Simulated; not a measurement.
# V4O6, r2SCAN +U: a self-consistent calculation at fixed positions

Program: an electronic-structure code (development build), plane waves with its own PAW datasets. The cell is strained, with displaced atoms. It was generated, and needn't be a real material.

## Input

Lengths are in Å, energies in eV and positions fractional. Keys for the starting density, mixing and convergence are left out.

```yaml
crystal:
  lattice:
    - [5.50471982, 0.00172429, 0.0091502]
    - [3.25096098, 4.37461258, -0.00954175]
    - [3.25694387, 1.61060401, 4.05662454]
  atoms:
    - { symbol: V, position: [0.09009491, 0.11194819, 0.1171686], spin: 2.0 }
    - { symbol: V, position: [0.40135331, 0.40026711, 0.38977762], spin: 2.0 }
    - { symbol: V, position: [0.86060824, 0.92639453, 0.91983601], spin: 2.0 }
    - { symbol: V, position: [0.6128804, 0.59670988, 0.5938746], spin: 2.0 }
    - { symbol: O, position: [0.69923723, 0.79733434, 0.2460384], spin: 0.0 }
    - { symbol: O, position: [0.25125973, 0.69859885, 0.79809262], spin: 0.0 }
    - { symbol: O, position: [0.78568126, 0.24267479, 0.70852871], spin: 0.0 }
    - { symbol: O, position: [0.28837435, 0.21693622, 0.73885336], spin: 0.0 }
    - { symbol: O, position: [0.73458853, 0.30599822, 0.2110708], spin: 0.0 }
    - { symbol: O, position: [0.20482133, 0.76161813, 0.30676336], spin: 0.0 }
kpoints:
  mp_grid: { grid: [5, 5, 5], shift: [0.0, 0.5, 0.0] }
magnetization:
  spin_polarized: true
scf:
  occupations: { method: fermi_dirac }
hamiltonian:
  pseudopotentials: { kind: paw }
  xc: r2scan
  hubbard:
    projectors: all-electron-ortho-atomic
    sites: [{ species: V, l: d, u_eff: 2.92 }]
basis:
  ecutwfc: 500
```

## Result

- Free energy: -15037.3140 eV per cell, -1503.7314 eV per atom (its zero depends on the PAW datasets)
- Energy extrapolated to zero smearing: -15037.2943 eV per cell
- Valence electrons: 88
- k-points at the start of the run: 63
- Spin: collinear
- Total spin moment of the cell: about 0.0 μB

Electrons near each atom are the smooth valence density's integral over a sphere (radii in Å: V 1.40, O 0.95). The spheres may overlap, only waves up to 11 Å⁻¹ are summed, and the values aren't ionic charges. The spin moments are the program's own, from other spheres that don't overlap.

| Atom | Electrons | Spin moment, μB |
|---|---|---|
| V 1 | 17.28 | -0.92 |
| V 2 | 18.25 | -0.63 |
| V 3 | 18.33 | 0.67 |
| V 4 | 17.72 | 0.84 |
| O 5 | 7.05 | -0.10 |
| O 6 | 6.26 | -0.13 |
| O 7 | 7.00 | -0.09 |
| O 8 | 6.52 | 0.10 |
| O 9 | 6.85 | 0.10 |
| O 10 | 6.58 | 0.11 |

Long-wave Fourier components of the smooth valence density, as the integral over the cell of the density times exp(-iG·r), in electrons:

| h k l | d, Å | Re | Im |
|---|---|---|---|
| 1 1 1 | 4.673 | -1.39 | 0.77 |
| 1 0 0 | 4.086 | -1.65 | 2.83 |
| 0 1 0 | 4.070 | 0.07 | -2.16 |
| 0 0 1 | 4.057 | -0.36 | -2.55 |
| 1 0 1 | 3.656 | 18.4 | 1.33 |
| 1 1 0 | 3.646 | 19.8 | 0.51 |
| 0 1 1 | 3.609 | 21.2 | -1.36 |
| 2 1 1 | 2.726 | -34.9 | -0.89 |
| 1 2 1 | 2.697 | -32.7 | 1.93 |
| 1 1 2 | 2.693 | -32.8 | 3.22 |
| 1 -1 0 | 2.459 | 20.4 | 2.94 |
| 0 1 -1 | 2.458 | 20.2 | -0.13 |
| 1 0 -1 | 2.450 | 19.9 | 2.51 |
| 2 1 2 | 2.352 | 1.69 | 0.60 |

This state isn't known to be the ground state.
